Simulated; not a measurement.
# C8Cd8, a composed functional: a self-consistent calculation at fixed positions

Program: an electronic-structure code (development build), plane waves with its own PAW datasets. The cell is a known structure type with other elements put in, at an estimated volume. It was generated, and needn't be a real material.

## Input

Lengths are in Å, energies in eV and positions fractional. Keys for the starting density, mixing and convergence are left out.

```yaml
crystal:
  lattice:
    - [5.378591, 0.0, 0.0]
    - [0.0, 6.914721, 0.0]
    - [0.0, 0.0, 7.183142]
  atoms:
    - { symbol: C, position: [0.13827, 0.07273, 0.10086] }
    - { symbol: C, position: [0.36173, 0.92727, 0.60086] }
    - { symbol: C, position: [0.63827, 0.42727, 0.89914] }
    - { symbol: C, position: [0.86173, 0.57273, 0.39914] }
    - { symbol: C, position: [0.86173, 0.92727, 0.89914] }
    - { symbol: C, position: [0.63827, 0.07273, 0.39914] }
    - { symbol: C, position: [0.36173, 0.57273, 0.10086] }
    - { symbol: C, position: [0.13827, 0.42727, 0.60086] }
    - { symbol: Cd, position: [0.54016, 0.61934, 0.63509] }
    - { symbol: Cd, position: [0.95984, 0.38066, 0.13509] }
    - { symbol: Cd, position: [0.04016, 0.88066, 0.36491] }
    - { symbol: Cd, position: [0.45984, 0.11934, 0.86491] }
    - { symbol: Cd, position: [0.45984, 0.38066, 0.36491] }
    - { symbol: Cd, position: [0.04016, 0.61934, 0.86491] }
    - { symbol: Cd, position: [0.95984, 0.11934, 0.63509] }
    - { symbol: Cd, position: [0.54016, 0.88066, 0.13509] }
kpoints:
  mp_grid: { grid: [4, 3, 3], shift: [0.0, 0.0, 0.5] }
magnetization:
  spin_polarized: false
scf:
  occupations: { method: fermi_dirac }
  lower_state_search: "off"
hamiltonian:
  pseudopotentials: { kind: paw }
  xc:
    exchange: { pbe: { weight: 1.0, kappa: 1.049, mu: 0.2006 } }
    correlation: lda
basis:
  ecutwfc: 420
```

## Result

- Free energy: -68389.0621 eV per cell, -4274.3164 eV per atom (its zero depends on the PAW datasets)
- Energy extrapolated to zero smearing: -68388.8601 eV per cell
- Valence electrons: 192
- k-points at the start of the run: 12
- Spin: not polarised

Electrons near each atom are the smooth valence density's integral over a sphere (radii in Å: C 1.06, Cd 1.40). The spheres may overlap, only waves up to 11 Å⁻¹ are summed, and the values aren't ionic charges.

| Atom | Electrons |
|---|---|
| C 1 | 3.32 |
| C 2 | 3.32 |
| C 3 | 3.32 |
| C 4 | 3.32 |
| C 5 | 3.32 |
| C 6 | 3.32 |
| C 7 | 3.32 |
| C 8 | 3.32 |
| Cd 9 | 18.81 |
| Cd 10 | 18.81 |
| Cd 11 | 18.81 |
| Cd 12 | 18.81 |
| Cd 13 | 18.81 |
| Cd 14 | 18.81 |
| Cd 15 | 18.81 |
| Cd 16 | 18.81 |

Long-wave Fourier components of the smooth valence density, as its integral over the cell times exp(-iG·r), in electrons:

| h k l | d, Å | Re | Im |
|---|---|---|---|
| 1 1 1 | 3.655 | -46.0 | 0.00 |
| 1 1 -1 | 3.655 | -46.0 | 0.00 |
| 1 -1 1 | 3.655 | -46.0 | 0.00 |
| 1 -1 -1 | 3.655 | -46.0 | 0.00 |
| 0 0 2 | 3.592 | -8.44 | 0.00 |
| 0 2 0 | 3.457 | 21.5 | 0.00 |
| 0 2 1 | 3.115 | 73.4 | 0.00 |
| 0 2 -1 | 3.115 | -73.4 | 0.00 |
| 1 0 2 | 2.987 | 13.0 | 0.00 |
| 1 0 -2 | 2.987 | -13.0 | 0.00 |
| 1 1 2 | 2.742 | -70.7 | 0.00 |
| 1 1 -2 | 2.742 | 70.7 | 0.00 |
| 1 -1 2 | 2.742 | 70.7 | 0.00 |
| 1 -1 -2 | 2.742 | -70.7 | 0.00 |

This state isn't known to be the ground state.
